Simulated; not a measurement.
# Ag4Gd2In2, r2SCAN: a self-consistent calculation at fixed positions

Program: an electronic-structure code (development build), plane waves with its own PAW datasets. The cell matches entry 1509805 of the Crystallography Open Database, at 1.034 times its volume per atom.

## Input

Lengths are in Å, energies in eV and positions fractional. Keys for the starting density, mixing and convergence are left out.

```yaml
crystal:
  lattice:
    - [0.0, 3.52187672, 3.52187672]
    - [3.52187672, 0.0, 3.52187672]
    - [7.04375343, 7.04375343, 0.0]
  atoms:
    - { symbol: Ag, position: [0.25, 0.25, 0.125], spin: 0.0 }
    - { symbol: Ag, position: [0.25, 0.25, 0.625], spin: 0.0 }
    - { symbol: Ag, position: [0.75, 0.75, 0.375], spin: 0.0 }
    - { symbol: Ag, position: [0.75, 0.75, 0.875], spin: 0.0 }
    - { symbol: Gd, position: [0.0, 0.0, 0.0], spin: 7.0 }
    - { symbol: Gd, position: [0.0, 0.0, 0.5], spin: -7.0 }
    - { symbol: In, position: [0.5, 0.5, 0.25], spin: 0.0 }
    - { symbol: In, position: [0.5, 0.5, 0.75], spin: 0.0 }
kpoints:
  mp_grid: { grid: [5, 5, 3], shift: [0.0, 0.0, 0.5] }
magnetization:
  spin_polarized: true
scf:
  occupations: { method: fermi_dirac }
hamiltonian:
  pseudopotentials: { kind: paw }
  xc: r2scan
basis:
  ecutwfc: 500
```

## Result

- Free energy: -60334.9261 eV per cell, -7541.8658 eV per atom (its zero depends on the PAW datasets)
- Energy extrapolated to zero smearing: -60334.8807 eV per cell
- Valence electrons: 138
- k-points at the start of the run: 24
- Spin: collinear
- Total spin moment of the cell: about 0.0 μB

Electrons near each atom are the smooth valence density's integral over a sphere (radii in Å: Ag 1.40, Gd 1.40, In 1.40). The spheres may overlap, only waves up to 11 Å⁻¹ are summed, and the values aren't ionic charges. The spin moments are the program's own, from other spheres that don't overlap.

| Atom | Electrons | Spin moment, μB |
|---|---|---|
| Ag 1 | 18.13 | 0.01 |
| Ag 2 | 18.13 | -0.01 |
| Ag 3 | 18.13 | -0.01 |
| Ag 4 | 18.13 | 0.01 |
| Gd 5 | 15.68 | 7.14 |
| Gd 6 | 15.68 | -7.14 |
| In 7 | 11.46 | 0.00 |
| In 8 | 11.46 | 0.00 |

Long-wave Fourier components of the smooth valence density, as its integral over the cell times exp(-iG·r), in electrons:

| h k l | d, Å | Re | Im |
|---|---|---|---|
| 1 0 0 | 4.067 | 6.79 | 0.00 |
| 0 1 0 | 4.067 | 6.79 | 0.00 |
| 1 1 2 | 4.067 | 6.78 | 0.00 |
| 0 0 2 | 4.067 | 6.77 | 0.00 |
| 0 1 2 | 3.522 | -15.5 | 0.00 |
| 1 0 2 | 3.522 | -15.5 | 0.00 |
| 1 1 0 | 3.522 | -15.5 | 0.00 |
| 1 2 2 | 2.490 | 72.8 | 0.00 |
| 1 -1 0 | 2.490 | 72.8 | 0.00 |
| 2 1 2 | 2.490 | 72.8 | 0.00 |
| 0 1 -2 | 2.490 | 72.8 | 0.00 |
| 1 0 -2 | 2.490 | 72.8 | 0.00 |
| 1 1 4 | 2.490 | 72.8 | 0.00 |
| 0 2 2 | 2.124 | 3.96 | 0.00 |

This state isn't known to be the ground state.
